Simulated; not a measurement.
# Pr3InBe, PBE: a self-consistent calculation at fixed positions

Program: an electronic-structure code (development build), plane waves with its own PAW datasets. The cell is a known structure type with other elements put in, at an estimated volume. It was generated, and needn't be a real material.

## Input

Lengths are in Å, energies in eV and positions fractional. Keys for the starting density, mixing and convergence are left out.

```yaml
crystal:
  lattice:
    - [5.032165, 0.0, 0.0]
    - [0.0, 5.032165, 0.0]
    - [0.0, 0.0, 5.032165]
  atoms:
    - { symbol: Pr, position: [0.0, 0.5, 0.5] }
    - { symbol: Pr, position: [0.5, 0.0, 0.5] }
    - { symbol: Pr, position: [0.5, 0.5, 0.0] }
    - { symbol: In, position: [0.0, 0.0, 0.0] }
    - { symbol: Be, position: [0.5, 0.5, 0.5] }
kpoints:
  mp_grid: { grid: [4, 4, 4], shift: [0.0, 0.0, 0.0] }
magnetization:
  spin_polarized: false
scf:
  occupations: { method: gaussian, width: 0.0215 }
  lower_state_search: "off"
hamiltonian:
  pseudopotentials: { kind: paw }
  xc: pbe
basis:
  ecutwfc: 420
```

## Result

- Free energy: -26491.7503 eV per cell, -5298.3501 eV per atom (its zero depends on the PAW datasets)
- Energy extrapolated to zero smearing: -26491.7436 eV per cell
- Valence electrons: 54
- k-points at the start of the run: 10
- Spin: not polarised

Electrons near each atom are the smooth valence density's integral over a sphere (radii in Å: Pr 1.40, In 1.40, Be 1.31). The spheres may overlap, only waves up to 11 Å⁻¹ are summed, and the values aren't ionic charges.

| Atom | Electrons |
|---|---|
| Pr 1 | 10.56 |
| Pr 2 | 10.56 |
| Pr 3 | 10.56 |
| In 4 | 11.46 |
| Be 5 | 2.52 |

Long-wave Fourier components of the smooth valence density, as its integral over the cell times exp(-iG·r), in electrons:

| h k l | d, Å | Re | Im |
|---|---|---|---|
| 0 0 1 | 5.032 | -0.27 | 0.00 |
| 0 1 0 | 5.032 | -0.27 | 0.00 |
| 1 0 0 | 5.032 | -0.27 | 0.00 |
| 0 1 1 | 3.558 | 2.82 | 0.00 |
| 0 1 -1 | 3.558 | 2.82 | 0.00 |
| 1 0 1 | 3.558 | 2.82 | 0.00 |
| 1 0 -1 | 3.558 | 2.82 | 0.00 |
| 1 1 0 | 3.558 | 2.82 | 0.00 |
| 1 -1 0 | 3.558 | 2.82 | 0.00 |
| 1 1 1 | 2.905 | 22.6 | 0.00 |
| 1 1 -1 | 2.905 | 22.6 | 0.00 |
| 1 -1 1 | 2.905 | 22.6 | 0.00 |
| 1 -1 -1 | 2.905 | 22.6 | 0.00 |
| 0 0 2 | 2.516 | 19.1 | 0.00 |

This state isn't known to be the ground state.
